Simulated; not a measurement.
# Pr2Ge3Zn6, PBE: a self-consistent calculation at fixed positions

Program: an electronic-structure code (development build), plane waves with its own PAW datasets. The cell is strained, with displaced atoms. It was generated, and needn't be a real material.

## Input

Lengths are in Å, energies in eV and positions fractional. Keys for the starting density, mixing and convergence are left out.

```yaml
crystal:
  lattice:
    - [7.574661, -0.032181, 0.039677]
    - [-3.8152, 6.598196, -0.073981]
    - [0.021244, -0.033475, 4.060437]
  atoms:
    - { symbol: Pr, position: [0.328683, 0.673984, 0.997491] }
    - { symbol: Pr, position: [0.672209, 0.330134, 0.032945] }
    - { symbol: Ge, position: [0.394778, 0.998495, 0.486301] }
    - { symbol: Ge, position: [0.626023, 0.607504, 0.52505] }
    - { symbol: Ge, position: [0.024655, 0.411242, 0.507733] }
    - { symbol: Zn, position: [0.718849, 0.980734, 0.446954] }
    - { symbol: Zn, position: [0.266019, 0.272208, 0.496628] }
    - { symbol: Zn, position: [0.020327, 0.716595, 0.519698] }
    - { symbol: Zn, position: [0.198808, 0.016962, 0.963769] }
    - { symbol: Zn, position: [0.794821, 0.797285, 0.028009] }
    - { symbol: Zn, position: [0.969597, 0.184331, 0.961606] }
kpoints:
  mp_grid: { grid: [3, 3, 5], shift: [0.5, 0.5, 0.0] }
magnetization:
  spin_polarized: false
scf:
  occupations: { method: fermi_dirac }
  lower_state_search: "off"
hamiltonian:
  pseudopotentials: { kind: paw }
  xc: pbe
basis:
  ecutwfc: 420
```

## Result

- Free energy: -46671.0559 eV per cell, -4242.8233 eV per atom (its zero depends on the PAW datasets)
- Energy extrapolated to zero smearing: -46670.5956 eV per cell
- Valence electrons: 140
- k-points at the start of the run: 23
- Spin: not polarised

Electrons near each atom are the smooth valence density's integral over a sphere (radii in Å: Pr 1.40, Ge 1.40, Zn 1.40). The spheres may overlap, only waves up to 11 Å⁻¹ are summed, and the values aren't ionic charges.

| Atom | Electrons |
|---|---|
| Pr 1 | 10.49 |
| Pr 2 | 10.49 |
| Ge 3 | 13.17 |
| Ge 4 | 13.15 |
| Ge 5 | 13.21 |
| Zn 6 | 11.36 |
| Zn 7 | 11.30 |
| Zn 8 | 11.41 |
| Zn 9 | 11.45 |
| Zn 10 | 11.52 |
| Zn 11 | 11.49 |

Long-wave Fourier components of the smooth valence density, as the integral over the cell of the density times exp(-iG·r), in electrons:

| h k l | d, Å | Re | Im |
|---|---|---|---|
| 1 -1 0 | 6.589 | 5.51 | 0.90 |
| 0 1 0 | 6.581 | 7.57 | 1.94 |
| 1 0 0 | 6.541 | 8.50 | -0.04 |
| 0 0 1 | 4.060 | -17.9 | 0.45 |
| 1 -2 0 | 3.810 | -9.13 | -10.3 |
| 2 -1 0 | 3.787 | -14.3 | 19.4 |
| 1 1 0 | 3.783 | -16.0 | -13.4 |
| 1 -1 1 | 3.483 | 9.56 | 3.09 |
| 0 1 -1 | 3.481 | 9.19 | 0.56 |
| 1 0 1 | 3.451 | 12.2 | 8.90 |
| 1 0 -1 | 3.448 | 0.96 | -0.53 |
| 0 1 1 | 3.430 | 10.7 | -4.86 |
| 1 -1 -1 | 3.430 | 5.86 | -1.04 |
| 2 -2 0 | 3.294 | -2.46 | -0.44 |

This state isn't known to be the ground state. Spin polarisation was switched off, and a magnetic state may lie much lower.
